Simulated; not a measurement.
# Cu2Sc2O4, r2SCAN +U: a self-consistent calculation at fixed positions

Program: an electronic-structure code (development build), plane waves with its own PAW datasets. The cell matches entry 4000167 of the Crystallography Open Database, at 1.036 times its volume per atom.

## Input

Lengths are in Å, energies in eV and positions fractional. Keys for the starting density, mixing and convergence are left out.

```yaml
crystal:
  lattice:
    - [3.28113147, 0.0, 0.0]
    - [-1.64056574, 2.84154567, 0.0]
    - [0.0, 0.0, 11.5682604]
  atoms:
    - { symbol: Cu, position: [0.3333, 0.6667, 0.25] }
    - { symbol: Cu, position: [0.6666, 0.3333, 0.75] }
    - { symbol: Sc, position: [0.0, 0.0, 0.0] }
    - { symbol: Sc, position: [0.0, 0.0, 0.5] }
    - { symbol: O, position: [0.3333, 0.6667, 0.08994] }
    - { symbol: O, position: [0.6666, 0.3333, 0.58994] }
    - { symbol: O, position: [0.3333, 0.6667, 0.41006] }
    - { symbol: O, position: [0.6667, 0.3334, 0.91006] }
kpoints:
  mp_grid: { grid: [6, 6, 2], shift: [0.0, 0.0, 0.5] }
magnetization:
  spin_polarized: false
scf:
  occupations: { method: gaussian, width: 0.135 }
hamiltonian:
  pseudopotentials: { kind: paw }
  xc: r2scan
  hubbard:
    projectors: all-electron-ortho-atomic
    sites: [{ species: Cu, l: d, u_eff: 5.07 }]
basis:
  ecutwfc: 500
```

## Result

- Free energy: -19826.8889 eV per cell, -2478.3611 eV per atom (its zero depends on the PAW datasets)
- Energy extrapolated to zero smearing: -19826.8889 eV per cell
- Valence electrons: 84
- k-points at the start of the run: 36
- Spin: not polarised

Electrons near each atom are the smooth valence density's integral over a sphere (radii in Å: Cu 1.40, Sc 1.40, O 0.95). The spheres may overlap, only waves up to 11 Å⁻¹ are summed, and the values aren't ionic charges.

| Atom | Electrons |
|---|---|
| Cu 1 | 18.91 |
| Cu 2 | 18.91 |
| Sc 3 | 9.73 |
| Sc 4 | 9.74 |
| O 5 | 5.77 |
| O 6 | 5.77 |
| O 7 | 5.77 |
| O 8 | 5.77 |

Eigenvalues of the Hubbard occupation matrices (for one spin):

- Cu 1 3d: 0.89 1.00 1.00 1.00 1.00
- Cu 2 3d: 0.89 1.00 1.00 1.00 1.00

Long-wave Fourier components of the smooth valence density, as its integral over the cell times exp(-iG·r), in electrons:

| h k l | d, Å | Re | Im |
|---|---|---|---|
| 0 0 2 | 5.784 | -7.28 | 0.00 |
| 0 0 4 | 2.892 | 29.7 | 0.00 |
| 0 1 0 | 2.841 | -11.1 | 0.00 |
| 1 -1 0 | 2.841 | -11.1 | -0.01 |
| 1 0 0 | 2.841 | -11.1 | -0.01 |
| 0 1 1 | 2.760 | 32.2 | 0.00 |
| 0 1 -1 | 2.760 | -32.2 | 0.00 |
| 1 -1 1 | 2.760 | 32.2 | 0.01 |
| 1 -1 -1 | 2.760 | -32.2 | -0.01 |
| 1 0 1 | 2.760 | -32.2 | -0.01 |
| 1 0 -1 | 2.760 | 32.2 | 0.01 |
| 0 1 2 | 2.550 | 20.8 | 0.00 |
| 0 1 -2 | 2.550 | 20.8 | 0.00 |
| 1 -1 2 | 2.550 | 20.8 | 0.00 |

This state isn't known to be the ground state.
